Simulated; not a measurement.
# NaCd4Nb3, a composed functional +U: a self-consistent calculation at fixed positions

Program: an electronic-structure code (development build), plane waves with its own PAW datasets. The cell is a known structure type with other elements put in, at an estimated volume. It was generated, and needn't be a real material.

## Input

Lengths are in Å, energies in eV and positions fractional. Keys for the starting density, mixing and convergence are left out.

```yaml
crystal:
  lattice:
    - [2.16361978, 3.74749267, 0.0]
    - [-2.16361978, 3.74749267, 0.0]
    - [0.0, -2.49832845, 10.9060114]
  atoms:
    - { symbol: Na, position: [0.5, 0.5, 0.5] }
    - { symbol: Cd, position: [0.09568, 0.09568, 0.28704] }
    - { symbol: Cd, position: [0.90432, 0.90432, 0.71296] }
    - { symbol: Cd, position: [0.29908, 0.29908, 0.89724] }
    - { symbol: Cd, position: [0.70092, 0.70092, 0.10276] }
    - { symbol: Nb, position: [0.22053, 0.22053, 0.66159] }
    - { symbol: Nb, position: [0.77947, 0.77947, 0.33841] }
    - { symbol: Nb, position: [0.0, 0.0, 0.0] }
kpoints:
  mp_grid: { grid: [5, 5, 2], shift: [0.5, 0.5, 0.5] }
magnetization:
  spin_polarized: false
scf:
  occupations: { method: fermi_dirac }
  lower_state_search: "off"
hamiltonian:
  pseudopotentials: { kind: paw }
  xc: { exchange: slater, correlation: lda }
  hubbard:
    projectors: all-electron-ortho-atomic
    sites: [{ species: Nb, l: d, u: 1.37, j: 0.44 }]
basis:
  ecutwfc: 420
```

## Result

- Free energy: -47251.7896 eV per cell, -5906.4737 eV per atom (its zero depends on the PAW datasets)
- Energy extrapolated to zero smearing: -47251.6703 eV per cell
- Valence electrons: 128
- k-points at the start of the run: 15
- Spin: not polarised

Electrons near each atom are the smooth valence density's integral over a sphere (radii in Å: Na 1.40, Cd 1.40, Nb 1.40). The spheres may overlap, only waves up to 11 Å⁻¹ are summed, and the values aren't ionic charges.

| Atom | Electrons |
|---|---|
| Na 1 | 8.50 |
| Cd 2 | 19.16 |
| Cd 3 | 19.16 |
| Cd 4 | 19.08 |
| Cd 5 | 19.08 |
| Nb 6 | 11.38 |
| Nb 7 | 11.38 |
| Nb 8 | 11.25 |

Eigenvalues of the Hubbard occupation matrices (for one spin):

- Nb 6 4d: 0.40 0.41 0.55 0.56 0.59
- Nb 7 4d: 0.40 0.41 0.55 0.56 0.59
- Nb 8 4d: 0.41 0.41 0.49 0.60 0.60

Long-wave Fourier components of the smooth valence density, as its integral over the cell times exp(-iG·r), in electrons:

| h k l | d, Å | Re | Im |
|---|---|---|---|
| 0 0 1 | 10.906 | 12.6 | 0.00 |
| 0 0 2 | 5.453 | -12.6 | 0.00 |
| 0 1 0 | 3.723 | 19.8 | 0.00 |
| 1 0 0 | 3.723 | 19.8 | 0.00 |
| 1 1 -1 | 3.723 | 19.8 | 0.00 |
| 0 1 -1 | 3.653 | -13.6 | 0.00 |
| 1 0 -1 | 3.653 | -13.6 | 0.00 |
| 1 1 0 | 3.653 | -13.6 | 0.00 |
| 0 0 3 | 3.635 | 25.8 | 0.00 |
| 0 1 1 | 3.407 | 13.9 | 0.00 |
| 1 0 1 | 3.407 | 13.9 | 0.00 |
| 1 1 -2 | 3.407 | 13.9 | 0.00 |
| 0 1 -2 | 3.252 | -44.2 | 0.00 |
| 1 0 -2 | 3.252 | -44.2 | 0.00 |

This state isn't known to be the ground state.
